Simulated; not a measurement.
# N2Ti2I2, HSE06: a self-consistent calculation at fixed positions

Program: an electronic-structure code (development build), plane waves with its own PAW datasets. The cell matches entry 1537488 of the Crystallography Open Database, at 0.990 times its volume per atom.

## Input

Lengths are in Å, energies in eV and positions fractional. Keys for the starting density, mixing and convergence are left out.

```yaml
crystal:
  lattice:
    - [3.927708, 0.0, 0.0]
    - [0.0, 3.503145, 0.0]
    - [0.0, 0.0, 8.924796]
  atoms:
    - { symbol: "N", position: [0.0, 0.0, 0.97] }
    - { symbol: "N", position: [0.5, 0.5, 0.03] }
    - { symbol: Ti, position: [0.0, 0.5, 0.08] }
    - { symbol: Ti, position: [0.5, 0.0, 0.92] }
    - { symbol: I, position: [0.0, 0.0, 0.315] }
    - { symbol: I, position: [0.5, 0.5, 0.685] }
kpoints:
  mp_grid: { grid: [3, 4, 1], shift: [0, 0, 0] }
magnetization:
  spin_polarized: false
scf:
  occupations: { method: fermi_dirac }
hamiltonian:
  pseudopotentials: { kind: paw }
  xc: hse06
basis:
  ecutwfc: 420
```

## Result

The hybrid ran on the mesh above. Its free energy and density were then corrected to a 5×5×2 mesh, by adding the change that a PBE run showed between the two meshes.

- Free energy: -20808.3786 eV per cell, -3468.0631 eV per atom (its zero depends on the PAW datasets)
- Valence electrons: 68
- k-points at the start of the run: 6
- Spin: not polarised

Electrons near each atom are the smooth valence density's integral over a sphere (radii in Å: N 1.02, Ti 1.40, I 1.40). The spheres may overlap, only waves up to 11 Å⁻¹ are summed, and the values aren't ionic charges.

| Atom | Electrons |
|---|---|
| N 1 | 5.05 |
| N 2 | 5.05 |
| Ti 3 | 11.51 |
| Ti 4 | 11.51 |
| I 5 | 15.20 |
| I 6 | 15.20 |

Long-wave Fourier components of the smooth valence density, as its integral over the cell times exp(-iG·r), in electrons:

| h k l | d, Å | Re | Im |
|---|---|---|---|
| 0 0 1 | 8.925 | 16.3 | 0.00 |
| 0 0 2 | 4.462 | -0.31 | 0.00 |
| 1 0 1 | 3.595 | 0.00 | -27.6 |
| 1 0 -1 | 3.595 | 0.00 | 27.6 |
| 0 1 1 | 3.261 | 0.00 | -11.2 |
| 0 1 -1 | 3.261 | 0.00 | 11.2 |
| 0 0 3 | 2.975 | 25.7 | 0.00 |
| 1 0 2 | 2.948 | 0.00 | 5.04 |
| 1 0 -2 | 2.948 | 0.00 | -5.04 |
| 0 1 2 | 2.756 | 0.00 | 27.3 |
| 0 1 -2 | 2.756 | 0.00 | -27.3 |
| 1 1 0 | 2.614 | 11.3 | 0.00 |
| 1 -1 0 | 2.614 | 11.3 | 0.00 |
| 1 1 1 | 2.509 | -11.7 | 0.00 |

This state isn't known to be the ground state.
